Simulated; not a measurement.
# O6Li6Te, a composed functional: a self-consistent calculation at fixed positions

Program: an electronic-structure code (development build), plane waves with its own PAW datasets. The cell matches entry 1536623 of the Crystallography Open Database, at 1.007 times its volume per atom.

## Input

Lengths are in Å, energies in eV and positions fractional. Keys for the starting density, mixing and convergence are left out.

```yaml
crystal:
  lattice:
    - [3.96911549, 2.2915717, 2.32684315]
    - [-3.96911549, 2.2915717, 2.32684315]
    - [0.0, -4.5831434, 2.32684315]
  atoms:
    - { symbol: O, position: [0.9366, 0.2212, 0.3198] }
    - { symbol: O, position: [0.3198, 0.9366, 0.2212] }
    - { symbol: O, position: [0.2212, 0.3198, 0.9366] }
    - { symbol: O, position: [0.0634, 0.7788, 0.6802] }
    - { symbol: O, position: [0.6802, 0.0634, 0.7788] }
    - { symbol: O, position: [0.7788, 0.6802, 0.0634] }
    - { symbol: Li, position: [0.5912, 0.2941, 0.0876] }
    - { symbol: Li, position: [0.0876, 0.5912, 0.2941] }
    - { symbol: Li, position: [0.2941, 0.0876, 0.5912] }
    - { symbol: Li, position: [0.4088, 0.7059, 0.9124] }
    - { symbol: Li, position: [0.9124, 0.4088, 0.7059] }
    - { symbol: Li, position: [0.7059, 0.9124, 0.4088] }
    - { symbol: Te, position: [0.0, 0.0, 0.0] }
kpoints:
  mp_grid: { grid: [4, 4, 4], shift: [0.0, 0.0, 0.0] }
magnetization:
  spin_polarized: false
scf:
  occupations: { method: fermi_dirac }
  lower_state_search: "off"
hamiltonian:
  pseudopotentials: { kind: paw }
  xc:
    exchange: { pbe: { weight: 1.0, kappa: 1.109, mu: 0.1421 } }
    correlation: pbe
basis:
  ecutwfc: 420
```

## Result

- Free energy: -11509.2307 eV per cell, -885.3254 eV per atom (its zero depends on the PAW datasets)
- Energy extrapolated to zero smearing: -11509.2307 eV per cell
- Valence electrons: 70
- k-points at the start of the run: 14
- Spin: not polarised

Electrons near each atom are the smooth valence density's integral over a sphere (radii in Å: O 0.95, Li 1.40, Te 1.40). The spheres may overlap, only waves up to 11 Å⁻¹ are summed, and the values aren't ionic charges.

| Atom | Electrons |
|---|---|
| O 1 | 5.76 |
| O 2 | 5.76 |
| O 3 | 5.76 |
| O 4 | 5.76 |
| O 5 | 5.76 |
| O 6 | 5.76 |
| Li 7 | 3.53 |
| Li 8 | 3.53 |
| Li 9 | 3.53 |
| Li 10 | 3.53 |
| Li 11 | 3.53 |
| Li 12 | 3.53 |
| Te 13 | 15.41 |

Long-wave Fourier components of the smooth valence density, as its integral over the cell times exp(-iG·r), in electrons:

| h k l | d, Å | Re | Im |
|---|---|---|---|
| 0 1 0 | 4.898 | 18.7 | 0.00 |
| 1 0 0 | 4.898 | 18.7 | 0.00 |
| 0 0 1 | 4.898 | 18.7 | 0.00 |
| 0 1 -1 | 3.969 | 5.07 | 0.00 |
| 1 0 -1 | 3.969 | 5.07 | 0.00 |
| 1 -1 0 | 3.969 | 5.07 | 0.00 |
| 0 1 1 | 3.112 | 3.37 | 0.00 |
| 1 0 1 | 3.112 | 3.37 | 0.00 |
| 1 1 0 | 3.112 | 3.37 | 0.00 |
| 1 1 -1 | 3.084 | 15.1 | 0.00 |
| 1 -1 1 | 3.084 | 15.1 | 0.00 |
| 1 -1 -1 | 3.084 | 15.1 | 0.00 |
| 0 2 0 | 2.449 | 0.81 | 0.00 |
| 2 0 0 | 2.449 | 0.81 | 0.00 |

This state isn't known to be the ground state.
